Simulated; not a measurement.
# ScO2Cu, a composed functional: a self-consistent calculation at fixed positions

Program: an electronic-structure code (development build), plane waves with its own PAW datasets. The cell is strained, with displaced atoms. It was generated, and needn't be a real material.

## Input

Lengths are in Å, energies in eV and positions fractional. Keys for the starting density, mixing and convergence are left out.

```yaml
crystal:
  lattice:
    - [1.621421, 2.812695, -0.004422]
    - [-1.628048, 2.816521, 0.002666]
    - [-1.638397, 0.938316, 5.766369]
  atoms:
    - { symbol: Sc, position: [0.530511, 0.9525, 0.517692], spin: 0.0 }
    - { symbol: O, position: [0.100975, 0.785805, 0.320449], spin: 0.0 }
    - { symbol: O, position: [0.904275, 0.210837, 0.688419], spin: 0.0 }
    - { symbol: Cu, position: [0.018708, 0.988799, 0.005219], spin: 1.0 }
kpoints:
  mp_grid: { grid: [4, 4, 2], shift: [0, 0, 0] }
magnetization:
  spin_polarized: true
scf:
  occupations: { method: fermi_dirac, width: 0.0339 }
hamiltonian:
  pseudopotentials: { kind: paw }
  xc: { exchange: pbe, correlation: pbe, exx: { coeff: 0.253 } }
basis:
  ecutwfc: 420
```

## Result

The hybrid ran on the mesh above. Its free energy and density were then corrected to a 6×7×3 mesh, by adding the change that a PBE run showed between the two meshes.

- Free energy: -9900.0239 eV per cell, -2475.0060 eV per atom (its zero depends on the PAW datasets)
- Valence electrons: 42
- k-points at the start of the run: 20
- Spin: collinear, with every site's spin moment under 0.01 μB

Electrons near each atom are the smooth valence density's integral over a sphere (radii in Å: Sc 1.40, O 0.95, Cu 1.40). The spheres may overlap, only waves up to 11 Å⁻¹ are summed, and the values aren't ionic charges.

| Atom | Electrons |
|---|---|
| Sc 1 | 9.80 |
| O 2 | 5.77 |
| O 3 | 5.82 |
| Cu 4 | 19.08 |

Long-wave Fourier components of the smooth valence density, as its integral over the cell times exp(-iG·r), in electrons:

| h k l | d, Å | Re | Im |
|---|---|---|---|
| 0 0 1 | 5.763 | 3.96 | 0.52 |
| 0 0 2 | 2.881 | 14.3 | -1.94 |
| 0 1 1 | 2.782 | 15.2 | -0.68 |
| 1 1 0 | 2.778 | 14.7 | -1.33 |
| 1 0 0 | 2.773 | 15.3 | -0.64 |
| 1 0 -1 | 2.677 | 21.0 | -1.61 |
| 1 1 1 | 2.676 | 21.9 | -1.20 |
| 0 1 0 | 2.676 | 21.1 | 2.63 |
| 0 1 2 | 2.364 | 11.3 | 0.76 |
| 1 1 -1 | 2.359 | 11.0 | 0.74 |
| 1 0 1 | 2.352 | 11.0 | -3.12 |
| 1 0 -2 | 2.186 | 0.97 | -1.06 |
| 1 1 2 | 2.182 | 0.83 | -0.41 |
| 0 1 -1 | 2.180 | 1.27 | -0.81 |

This state isn't known to be the ground state.
